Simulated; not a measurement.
# Ba2Cd2Sb2Cl2, PBE: a self-consistent calculation at fixed positions

Program: an electronic-structure code (development build), plane waves with its own PAW datasets. The cell is a known structure type with other elements put in, then strained and with its atoms displaced. It was generated, and needn't be a real material.

## Input

Lengths are in Å, energies in eV and positions fractional. Keys for the starting density, mixing and convergence are left out.

```yaml
crystal:
  lattice:
    - [4.769415, -0.030019, 0.002438]
    - [-0.030019, 4.731853, -0.040648]
    - [0.005187, -0.086459, 10.013555]
  atoms:
    - { symbol: Ba, position: [0.286428, 0.29462, 0.365545] }
    - { symbol: Ba, position: [0.748106, 0.735779, 0.64866] }
    - { symbol: Cd, position: [0.259918, 0.751953, 0.99816] }
    - { symbol: Cd, position: [0.793746, 0.284135, 0.978668] }
    - { symbol: Sb, position: [0.278811, 0.263055, 0.806411] }
    - { symbol: Sb, position: [0.789516, 0.765084, 0.190775] }
    - { symbol: Cl, position: [0.252182, 0.734713, 0.50664] }
    - { symbol: Cl, position: [0.728163, 0.264606, 0.49928] }
kpoints:
  mp_grid: { grid: [4, 4, 2], shift: [0.0, 0.5, 0.5] }
magnetization:
  spin_polarized: false
scf:
  occupations: { method: gaussian, width: 0.0147 }
  lower_state_search: "off"
hamiltonian:
  pseudopotentials: { kind: paw }
  xc: pbe
basis:
  ecutwfc: 420
```

## Result

- Free energy: -43543.3077 eV per cell, -5442.9135 eV per atom (its zero depends on the PAW datasets)
- Energy extrapolated to zero smearing: -43543.3077 eV per cell
- Valence electrons: 104
- k-points at the start of the run: 16
- Spin: not polarised

Electrons near each atom are the smooth valence density's integral over a sphere (radii in Å: Ba 1.40, Cd 1.40, Sb 1.40, Cl 1.28). The spheres may overlap, only waves up to 11 Å⁻¹ are summed, and the values aren't ionic charges.

| Atom | Electrons |
|---|---|
| Ba 1 | 7.57 |
| Ba 2 | 7.48 |
| Cd 3 | 18.63 |
| Cd 4 | 18.64 |
| Sb 5 | 13.15 |
| Sb 6 | 13.09 |
| Cl 7 | 6.45 |
| Cl 8 | 6.45 |

Long-wave Fourier components of the smooth valence density, as its integral over the cell times exp(-iG·r), in electrons:

| h k l | d, Å | Re | Im |
|---|---|---|---|
| 0 0 1 | 10.012 | 24.0 | 3.58 |
| 0 0 2 | 5.006 | 23.5 | 4.38 |
| 1 0 0 | 4.769 | 1.99 | -0.68 |
| 0 1 0 | 4.731 | -6.50 | 0.56 |
| 1 0 1 | 4.307 | 15.8 | -3.29 |
| 0 1 -1 | 4.306 | -15.1 | 2.58 |
| 1 0 -1 | 4.304 | -5.21 | 2.84 |
| 0 1 1 | 4.249 | 13.4 | -0.61 |
| 0 1 -2 | 3.469 | -28.8 | 3.11 |
| 1 0 2 | 3.455 | 19.4 | -4.17 |
| 1 0 -2 | 3.452 | -15.5 | 1.24 |
| 0 1 2 | 3.409 | 21.5 | -2.43 |
| 1 -1 0 | 3.380 | -9.30 | -1.46 |
| 1 1 0 | 3.338 | 9.03 | 0.05 |

This state isn't known to be the ground state.
